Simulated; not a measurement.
# Be5AuSrSe, a composed functional: a self-consistent calculation at fixed positions

Program: an electronic-structure code (development build), plane waves with its own PAW datasets. The cell is a stack of two films. It was generated, and needn't be a real material.

## Input

Lengths are in Å, energies in eV and positions fractional. Keys for the starting density, mixing and convergence are left out.

```yaml
crystal:
  lattice:
    - [4.317834, -0.014815, -0.030521]
    - [2.171747, -3.761186, 0.064359]
    - [-0.055293, -0.166558, 7.999473]
  atoms:
    - { symbol: Be, position: [0.259733, 0.467393, 0.079186] }
    - { symbol: Be, position: [0.265194, 0.897403, 0.09619] }
    - { symbol: Be, position: [0.424963, 0.597678, 0.297999] }
    - { symbol: Be, position: [0.7572, 0.436952, 0.084087] }
    - { symbol: Au, position: [0.744227, 0.926828, 0.243756] }
    - { symbol: Be, position: [0.111099, 0.259763, 0.362444] }
    - { symbol: Sr, position: [0.955732, 0.641592, 0.805107] }
    - { symbol: Se, position: [0.270944, 0.984029, 0.566608] }
kpoints:
  mp_grid: { grid: [5, 5, 3], shift: [0.0, 0.0, 0.0] }
magnetization:
  spin_polarized: false
scf:
  occupations: { method: tetrahedron }
  lower_state_search: "off"
hamiltonian:
  pseudopotentials: { kind: paw }
  xc:
    exchange: { pbe: { weight: 1.0, kappa: 1.222, mu: 0.2166 } }
    correlation: lda
basis:
  ecutwfc: 420
```

## Result

- Free energy: -22828.8420 eV per cell, -2853.6052 eV per atom (its zero depends on the PAW datasets)
- Valence electrons: 55
- k-points at the start of the run: 38
- Spin: not polarised

Electrons near each atom are the smooth valence density's integral over a sphere (radii in Å: Be 1.31, Au 1.40, Sr 1.40, Se 1.40). The spheres may overlap, only waves up to 11 Å⁻¹ are summed, and the values aren't ionic charges.

| Atom | Electrons |
|---|---|
| Be 1 | 2.37 |
| Be 2 | 2.40 |
| Be 3 | 2.14 |
| Be 4 | 2.24 |
| Au 5 | 18.07 |
| Be 6 | 2.28 |
| Sr 7 | 8.14 |
| Se 8 | 15.30 |

Long-wave Fourier components of the smooth valence density, as its integral over the cell times exp(-iG·r), in electrons:

| h k l | d, Å | Re | Im |
|---|---|---|---|
| 0 0 1 | 7.994 | -7.30 | -8.95 |
| 0 0 2 | 3.997 | -9.75 | -8.18 |
| 1 1 0 | 3.754 | -10.7 | 1.48 |
| 0 1 0 | 3.751 | 19.2 | 11.6 |
| 1 0 0 | 3.730 | 3.27 | 1.03 |
| 0 1 1 | 3.452 | -11.0 | -7.96 |
| 1 0 -1 | 3.424 | -12.3 | 6.35 |
| 1 1 1 | 3.409 | 11.7 | 13.3 |
| 1 1 -1 | 3.386 | -13.1 | 10.8 |
| 0 1 -1 | 3.342 | -13.3 | 9.67 |
| 1 0 1 | 3.338 | 17.9 | 16.1 |
| 0 1 2 | 2.795 | -1.34 | -16.9 |
| 1 0 -2 | 2.773 | 4.31 | -22.5 |
| 1 1 2 | 2.748 | -1.16 | -20.2 |

This state isn't known to be the ground state.
